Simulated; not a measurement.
# Co2W2O8, r2SCAN: a self-consistent calculation at fixed positions

Program: an electronic-structure code (development build), plane waves with its own PAW datasets. The cell is a known structure type with other elements put in, at an estimated volume. It was generated, and needn't be a real material.

## Input

Lengths are in Å, energies in eV and positions fractional. Keys for the starting density, mixing and convergence are left out.

```yaml
crystal:
  lattice:
    - [0.0, 4.82722936, 0.0]
    - [4.82722936, 0.0, 0.0]
    - [2.41361468, 2.41361468, -5.22536568]
  atoms:
    - { symbol: Co, position: [0.375, 0.125, 0.75] }
    - { symbol: Co, position: [0.625, 0.875, 0.25] }
    - { symbol: W, position: [0.875, 0.625, 0.75] }
    - { symbol: W, position: [0.125, 0.375, 0.25] }
    - { symbol: O, position: [0.9405, 0.2624, 0.9284] }
    - { symbol: O, position: [0.7624, 0.1311, 0.4284] }
    - { symbol: O, position: [0.6311, 0.8092, 0.9284] }
    - { symbol: O, position: [0.3092, 0.4405, 0.4284] }
    - { symbol: O, position: [0.0595, 0.7376, 0.0716] }
    - { symbol: O, position: [0.2376, 0.8689, 0.5716] }
    - { symbol: O, position: [0.3689, 0.1908, 0.0716] }
    - { symbol: O, position: [0.6908, 0.5595, 0.5716] }
kpoints:
  mp_grid: { grid: [4, 4, 4], shift: [0.0, 0.0, 0.0] }
magnetization:
  spin_polarized: false
scf:
  occupations: { method: cold, width: 0.2526 }
  lower_state_search: "off"
hamiltonian:
  pseudopotentials: { kind: paw }
  xc: r2scan
basis:
  ecutwfc: 500
```

## Result

- Free energy: -35601.4896 eV per cell, -2966.7908 eV per atom (its zero depends on the PAW datasets)
- Energy extrapolated to zero smearing: -35601.4419 eV per cell
- Valence electrons: 110
- k-points at the start of the run: 14
- Spin: not polarised

Electrons near each atom are the smooth valence density's integral over a sphere (radii in Å: Co 1.39, W 1.40, O 0.95). The spheres may overlap, only waves up to 11 Å⁻¹ are summed, and the values aren't ionic charges.

| Atom | Electrons |
|---|---|
| Co 1 | 16.42 |
| Co 2 | 16.42 |
| W 3 | 14.13 |
| W 4 | 14.13 |
| O 5 | 5.83 |
| O 6 | 5.83 |
| O 7 | 5.83 |
| O 8 | 5.83 |
| O 9 | 5.83 |
| O 10 | 5.83 |
| O 11 | 5.83 |
| O 12 | 5.83 |

Long-wave Fourier components of the smooth valence density, as the integral over the cell of the density times exp(-iG·r), in electrons:

| h k l | d, Å | Re | Im |
|---|---|---|---|
| 0 1 0 | 4.382 | 6.90 | 0.00 |
| 0 1 1 | 4.382 | 6.90 | 0.00 |
| 1 0 0 | 4.382 | -6.90 | 0.00 |
| 1 0 1 | 4.382 | 6.90 | 0.00 |
| 1 1 0 | 2.858 | -36.7 | 0.00 |
| 1 1 2 | 2.858 | 36.7 | 0.00 |
| 1 -1 1 | 2.858 | 36.7 | 0.00 |
| 1 -1 -1 | 2.858 | -36.7 | 0.00 |
| 0 1 2 | 2.825 | 0.41 | 0.00 |
| 0 1 -1 | 2.825 | 0.41 | 0.00 |
| 1 0 2 | 2.825 | -0.41 | 0.00 |
| 1 0 -1 | 2.825 | 0.41 | 0.00 |
| 0 0 2 | 2.613 | -15.4 | 0.00 |
| 0 2 1 | 2.414 | 13.1 | 0.00 |

This state isn't known to be the ground state. Spin polarisation was switched off, and a magnetic state may lie much lower.
